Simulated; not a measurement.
# NbCrF6, a composed functional: a self-consistent calculation at fixed positions

Program: an electronic-structure code (development build), plane waves with its own PAW datasets. The cell is strained, with displaced atoms. It was generated, and needn't be a real material.

## Input

Lengths are in Å, energies in eV and positions fractional. Keys for the starting density, mixing and convergence are left out.

```yaml
crystal:
  lattice:
    - [0.046941, 5.548582, 0.007377]
    - [5.553089, 0.046941, 0.008081]
    - [2.79385, 2.792134, -4.171468]
  atoms:
    - { symbol: Nb, position: [0.002302, 0.001889, 0.00882] }
    - { symbol: Cr, position: [0.489754, 0.495835, 0.007569] }
    - { symbol: F, position: [0.255365, 0.240227, 0.993855] }
    - { symbol: F, position: [0.236053, 0.757937, 0.008785] }
    - { symbol: F, position: [0.749696, 0.760035, 0.003359] }
    - { symbol: F, position: [0.74637, 0.238217, 0.003915] }
    - { symbol: F, position: [0.215603, 0.204561, 0.574037] }
    - { symbol: F, position: [0.789168, 0.779144, 0.436998] }
kpoints:
  mp_grid: { grid: [4, 4, 4], shift: [0.5, 0.5, 0.0] }
magnetization:
  spin_polarized: false
scf:
  occupations: { method: gaussian, width: 0.0637 }
  lower_state_search: "off"
hamiltonian:
  pseudopotentials: { kind: paw }
  xc: { exchange: slater, correlation: pbe }
basis:
  ecutwfc: 420
```

## Result

- Free energy: -12401.7430 eV per cell, -1550.2179 eV per atom (its zero depends on the PAW datasets)
- Energy extrapolated to zero smearing: -12401.7231 eV per cell
- Valence electrons: 69
- k-points at the start of the run: 32
- Spin: not polarised

Electrons near each atom are the smooth valence density's integral over a sphere (radii in Å: Nb 1.40, Cr 1.40, F 0.96). The spheres may overlap, only waves up to 11 Å⁻¹ are summed, and the values aren't ionic charges.

| Atom | Electrons |
|---|---|
| Nb 1 | 13.03 |
| Cr 2 | 13.35 |
| F 3 | 6.75 |
| F 4 | 6.76 |
| F 5 | 6.70 |
| F 6 | 6.73 |
| F 7 | 6.75 |
| F 8 | 6.77 |

Long-wave Fourier components of the smooth valence density, as its integral over the cell times exp(-iG·r), in electrons:

| h k l | d, Å | Re | Im |
|---|---|---|---|
| 0 1 0 | 4.631 | 2.39 | -0.24 |
| 1 0 0 | 4.628 | 0.98 | -0.85 |
| 0 1 1 | 4.619 | 2.47 | -0.32 |
| 1 0 1 | 4.617 | 0.72 | -0.90 |
| 0 0 1 | 4.179 | 33.2 | -1.00 |
| 1 1 1 | 3.958 | 31.3 | 0.23 |
| 1 -1 0 | 3.892 | 31.1 | -1.12 |
| 1 1 0 | 2.880 | 5.97 | 1.21 |
| 1 1 2 | 2.868 | 5.66 | -0.73 |
| 1 -1 1 | 2.848 | 5.86 | 0.41 |
| 1 -1 -1 | 2.848 | 5.77 | 0.29 |
| 0 2 1 | 2.776 | 4.81 | 0.35 |
| 2 0 1 | 2.774 | 4.56 | -0.97 |
| 0 1 -1 | 2.493 | -8.04 | -0.87 |

This state isn't known to be the ground state.
